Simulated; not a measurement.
# YPd2Sn, a composed functional: a self-consistent calculation at fixed positions

Program: an electronic-structure code (development build), plane waves with its own PAW datasets. The cell matches entry 1523938 of the Crystallography Open Database, at 0.975 times its volume per atom.

## Input

Lengths are in Å, energies in eV and positions fractional. Keys for the starting density, mixing and convergence are left out.

```yaml
crystal:
  lattice:
    - [0.0, 3.32306278, 3.32306278]
    - [3.32306278, 0.0, 3.32306278]
    - [3.32306278, 3.32306278, 0.0]
  atoms:
    - { symbol: "Y", position: [0.5, 0.5, 0.5] }
    - { symbol: Pd, position: [0.25, 0.25, 0.25] }
    - { symbol: Pd, position: [0.75, 0.75, 0.75] }
    - { symbol: Sn, position: [0.0, 0.0, 0.0] }
kpoints:
  mp_grid: { grid: [5, 5, 5], shift: [0.0, 0.0, 0.0] }
magnetization:
  spin_polarized: false
scf:
  occupations: { method: fermi_dirac, width: 0.0576 }
  lower_state_search: "off"
hamiltonian:
  pseudopotentials: { kind: paw }
  xc: { exchange: { rpbe: 0.81, rpw86: 0.19 }, correlation: pbe }
basis:
  ecutwfc: 420
```

## Result

- Free energy: -23880.3525 eV per cell, -5970.0881 eV per atom (its zero depends on the PAW datasets)
- Energy extrapolated to zero smearing: -23880.3377 eV per cell
- Valence electrons: 61
- k-points at the start of the run: 10
- Spin: not polarised

Electrons near each atom are the smooth valence density's integral over a sphere (radii in Å: Y 1.40, Pd 1.40, Sn 1.40). The spheres may overlap, only waves up to 11 Å⁻¹ are summed, and the values aren't ionic charges.

| Atom | Electrons |
|---|---|
| Y 1 | 9.06 |
| Pd 2 | 17.42 |
| Pd 3 | 17.42 |
| Sn 4 | 12.38 |

Long-wave Fourier components of the smooth valence density, as its integral over the cell times exp(-iG·r), in electrons:

| h k l | d, Å | Re | Im |
|---|---|---|---|
| 0 0 1 | 3.837 | 3.07 | 0.00 |
| 0 1 0 | 3.837 | 3.07 | 0.00 |
| 1 0 0 | 3.837 | 3.07 | 0.00 |
| 1 1 1 | 3.837 | 3.07 | 0.00 |
| 0 1 1 | 3.323 | -10.5 | 0.00 |
| 1 0 1 | 3.323 | -10.5 | 0.00 |
| 1 1 0 | 3.323 | -10.5 | 0.00 |
| 1 2 1 | 2.350 | 28.5 | 0.00 |
| 2 1 1 | 2.350 | 28.5 | 0.00 |
| 0 1 -1 | 2.350 | 28.5 | 0.00 |
| 1 0 -1 | 2.350 | 28.5 | 0.00 |
| 1 1 2 | 2.350 | 28.5 | 0.00 |
| 1 -1 0 | 2.350 | 28.5 | 0.00 |
| 0 1 2 | 2.004 | 2.38 | 0.00 |

This state isn't known to be the ground state.
